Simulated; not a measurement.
# Te4Na8, a composed functional: a self-consistent calculation at fixed positions

Program: an electronic-structure code (development build), plane waves with its own PAW datasets. The cell is a known structure type with other elements put in, at an estimated volume, with no exact symmetry. It was generated, and needn't be a real material.

## Input

Lengths are in Å, energies in eV and positions fractional. Keys for the starting density, mixing and convergence are left out.

```yaml
crystal:
  lattice:
    - [7.05136103, 0.04105981, 0.00916261]
    - [0.02522265, 4.28964332, 0.01239399]
    - [0.01096286, 0.02414049, 8.37487614]
  atoms:
    - { symbol: Te, position: [0.235969, 0.235592, 0.897037] }
    - { symbol: Te, position: [0.251857, 0.7875, 0.389751] }
    - { symbol: Te, position: [0.760011, 0.257445, 0.601691] }
    - { symbol: Te, position: [0.745291, 0.713305, 0.111814] }
    - { symbol: Na, position: [0.145185, 0.250964, 0.576758] }
    - { symbol: Na, position: [0.369584, 0.762863, 0.079262] }
    - { symbol: Na, position: [0.640106, 0.246563, 0.922438] }
    - { symbol: Na, position: [0.843431, 0.733628, 0.433024] }
    - { symbol: Na, position: [0.016963, 0.253796, 0.186924] }
    - { symbol: Na, position: [0.478635, 0.742756, 0.678299] }
    - { symbol: Na, position: [0.516969, 0.210491, 0.317692] }
    - { symbol: Na, position: [0.981724, 0.734618, 0.814363] }
kpoints:
  mp_grid: { grid: [3, 4, 2], shift: [0.0, 0.5, 0.0] }
magnetization:
  spin_polarized: false
scf:
  occupations: { method: methfessel_paxton, width: 0.0988 }
  lower_state_search: "off"
hamiltonian:
  pseudopotentials: { kind: paw }
  xc: { exchange: { rpbe: 0.89, pbe: 0.11 }, correlation: pbe }
basis:
  ecutwfc: 420
```

## Result

- Free energy: -39867.6455 eV per cell, -3322.3038 eV per atom (its zero depends on the PAW datasets)
- Energy extrapolated to zero smearing: -39867.6455 eV per cell
- Valence electrons: 136
- k-points at the start of the run: 12
- Spin: not polarised

Electrons near each atom are the smooth valence density's integral over a sphere (radii in Å: Te 1.40, Na 1.40). The spheres may overlap, only waves up to 11 Å⁻¹ are summed, and the values aren't ionic charges.

| Atom | Electrons |
|---|---|
| Te 1 | 14.38 |
| Te 2 | 14.40 |
| Te 3 | 14.41 |
| Te 4 | 14.40 |
| Na 5 | 8.62 |
| Na 6 | 8.63 |
| Na 7 | 8.56 |
| Na 8 | 8.65 |
| Na 9 | 8.40 |
| Na 10 | 8.36 |
| Na 11 | 8.43 |
| Na 12 | 8.40 |

Long-wave Fourier components of the smooth valence density, as its integral over the cell times exp(-iG·r), in electrons:

| h k l | d, Å | Re | Im |
|---|---|---|---|
| 0 0 1 | 8.375 | -1.05 | -1.02 |
| 1 0 0 | 7.051 | 0.34 | 0.53 |
| 1 0 1 | 5.401 | -4.35 | 1.48 |
| 1 0 -1 | 5.387 | -4.88 | -3.20 |
| 0 1 0 | 4.289 | 1.15 | -0.47 |
| 0 0 2 | 4.187 | 8.60 | -0.81 |
| 0 1 1 | 3.827 | 12.5 | -2.44 |
| 0 1 -1 | 3.809 | -17.2 | 1.64 |
| 1 1 0 | 3.684 | -3.80 | -10.5 |
| 1 -1 0 | 3.646 | -2.41 | -4.28 |
| 1 0 2 | 3.604 | 21.8 | 1.45 |
| 1 0 -2 | 3.596 | -22.8 | 0.58 |
| 2 0 0 | 3.526 | -21.8 | -0.65 |
| 1 1 1 | 3.380 | -16.9 | 1.53 |

This state isn't known to be the ground state.
